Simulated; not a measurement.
# Sn2Sb4Zn2, PBE: a self-consistent calculation at fixed positions

Program: an electronic-structure code (development build), plane waves with its own PAW datasets. The cell is a known structure type with other elements put in, at an estimated volume. It was generated, and needn't be a real material.

## Input

Lengths are in Å, energies in eV and positions fractional. Keys for the starting density, mixing and convergence are left out.

```yaml
crystal:
  lattice:
    - [0.0, 6.268124, 0.0]
    - [6.268124, 0.0, 0.0]
    - [3.134062, 3.134062, -6.268124]
  atoms:
    - { symbol: Sn, position: [0.5, 0.5, 0.0] }
    - { symbol: Sn, position: [0.25, 0.75, 0.5] }
    - { symbol: Sb, position: [0.375, 0.362, 0.75] }
    - { symbol: Sb, position: [0.638, 0.125, 0.25] }
    - { symbol: Sb, position: [0.875, 0.888, 0.75] }
    - { symbol: Sb, position: [0.112, 0.625, 0.25] }
    - { symbol: Zn, position: [0.0, 0.0, 0.0] }
    - { symbol: Zn, position: [0.75, 0.25, 0.5] }
kpoints:
  mp_grid: { grid: [3, 3, 3], shift: [0.0, 0.0, 0.0] }
magnetization:
  spin_polarized: false
scf:
  occupations: { method: fermi_dirac }
  lower_state_search: "off"
hamiltonian:
  pseudopotentials: { kind: paw }
  xc: pbe
basis:
  ecutwfc: 420
```

## Result

- Free energy: -44624.5978 eV per cell, -5578.0747 eV per atom (its zero depends on the PAW datasets)
- Energy extrapolated to zero smearing: -44624.5863 eV per cell
- Valence electrons: 112
- k-points at the start of the run: 6
- Spin: not polarised

Electrons near each atom are the smooth valence density's integral over a sphere (radii in Å: Sn 1.40, Sb 1.40, Zn 1.40). The spheres may overlap, only waves up to 11 Å⁻¹ are summed, and the values aren't ionic charges.

| Atom | Electrons |
|---|---|
| Sn 1 | 12.36 |
| Sn 2 | 12.36 |
| Sb 3 | 13.22 |
| Sb 4 | 13.22 |
| Sb 5 | 13.22 |
| Sb 6 | 13.22 |
| Zn 7 | 11.28 |
| Zn 8 | 11.28 |

Long-wave Fourier components of the smooth valence density, as its integral over the cell times exp(-iG·r), in electrons:

| h k l | d, Å | Re | Im |
|---|---|---|---|
| 0 1 0 | 5.606 | 0.50 | -0.50 |
| 0 1 1 | 5.606 | 0.50 | 0.50 |
| 1 0 0 | 5.606 | 0.50 | 0.50 |
| 1 0 1 | 5.606 | 0.50 | -0.50 |
| 1 1 0 | 3.619 | 37.3 | 40.8 |
| 1 1 2 | 3.619 | 37.3 | -40.8 |
| 1 -1 1 | 3.619 | 37.3 | 40.8 |
| 1 -1 -1 | 3.619 | 37.3 | -40.8 |
| 0 1 2 | 3.477 | -1.14 | 1.14 |
| 0 1 -1 | 3.477 | -1.14 | -1.14 |
| 1 0 2 | 3.477 | -1.14 | -1.14 |
| 1 0 -1 | 3.477 | -1.14 | 1.14 |
| 0 0 2 | 3.134 | -2.68 | 0.00 |
| 0 2 1 | 3.134 | -2.46 | 0.00 |

This state isn't known to be the ground state.
